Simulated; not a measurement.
# Br8Ge4, PBE: a self-consistent calculation at fixed positions

Program: an electronic-structure code (development build), plane waves with its own PAW datasets. The cell is a known structure type with other elements put in, then strained and with its atoms displaced. It was generated, and needn't be a real material.

## Input

Lengths are in Å, energies in eV and positions fractional. Keys for the starting density, mixing and convergence are left out.

```yaml
crystal:
  lattice:
    - [8.081076, -0.057625, -0.005873]
    - [-0.068081, 9.445208, -0.175134]
    - [-0.003339, -0.084267, 4.565196]
  atoms:
    - { symbol: Br, position: [0.030552, 0.853263, 0.262677] }
    - { symbol: Br, position: [0.971861, 0.156558, 0.754814] }
    - { symbol: Br, position: [0.510109, 0.656036, 0.278668] }
    - { symbol: Br, position: [0.469648, 0.346901, 0.776214] }
    - { symbol: Br, position: [0.649524, 0.07872, 0.237923] }
    - { symbol: Br, position: [0.337284, 0.937726, 0.747942] }
    - { symbol: Br, position: [0.138537, 0.426583, 0.259856] }
    - { symbol: Br, position: [0.862616, 0.584066, 0.761109] }
    - { symbol: Ge, position: [0.210754, 0.078022, 0.237006] }
    - { symbol: Ge, position: [0.763733, 0.93903, 0.737427] }
    - { symbol: Ge, position: [0.718613, 0.425638, 0.261942] }
    - { symbol: Ge, position: [0.269726, 0.56569, 0.756066] }
kpoints:
  mp_grid: { grid: [3, 2, 4], shift: [0.5, 0.0, 0.0] }
magnetization:
  spin_polarized: false
scf:
  occupations: { method: fermi_dirac }
  lower_state_search: "off"
hamiltonian:
  pseudopotentials: { kind: paw }
  xc: pbe
basis:
  ecutwfc: 420
```

## Result

- Free energy: -39450.8214 eV per cell, -3287.5684 eV per atom (its zero depends on the PAW datasets)
- Energy extrapolated to zero smearing: -39450.8214 eV per cell
- Valence electrons: 112
- k-points at the start of the run: 14
- Spin: not polarised

Electrons near each atom are the smooth valence density's integral over a sphere (radii in Å: Br 1.40, Ge 1.40). The spheres may overlap, only waves up to 11 Å⁻¹ are summed, and the values aren't ionic charges.

| Atom | Electrons |
|---|---|
| Br 1 | 6.05 |
| Br 2 | 6.04 |
| Br 3 | 6.00 |
| Br 4 | 6.03 |
| Br 5 | 6.00 |
| Br 6 | 6.01 |
| Br 7 | 5.99 |
| Br 8 | 5.98 |
| Ge 9 | 12.33 |
| Ge 10 | 12.29 |
| Ge 11 | 12.19 |
| Ge 12 | 12.29 |

Long-wave Fourier components of the smooth valence density, as its integral over the cell times exp(-iG·r), in electrons:

| h k l | d, Å | Re | Im |
|---|---|---|---|
| 0 1 0 | 9.440 | 0.50 | -2.28 |
| 1 0 0 | 8.080 | 1.20 | -1.04 |
| 1 -1 0 | 6.183 | 7.35 | 1.47 |
| 1 1 0 | 6.095 | 8.39 | 1.05 |
| 0 2 0 | 4.720 | 34.2 | -1.57 |
| 0 0 1 | 4.563 | -0.36 | 0.07 |
| 0 1 -1 | 4.169 | 12.8 | -2.01 |
| 1 -2 0 | 4.101 | 19.8 | 1.76 |
| 1 2 0 | 4.050 | -19.0 | -1.81 |
| 0 1 1 | 4.050 | -11.9 | -1.43 |
| 2 0 0 | 4.040 | -29.3 | -4.09 |
| 1 0 -1 | 3.976 | -0.19 | -1.72 |
| 1 0 1 | 3.970 | 0.13 | -2.82 |
| 2 -1 0 | 3.734 | 7.27 | -2.86 |

This state isn't known to be the ground state.
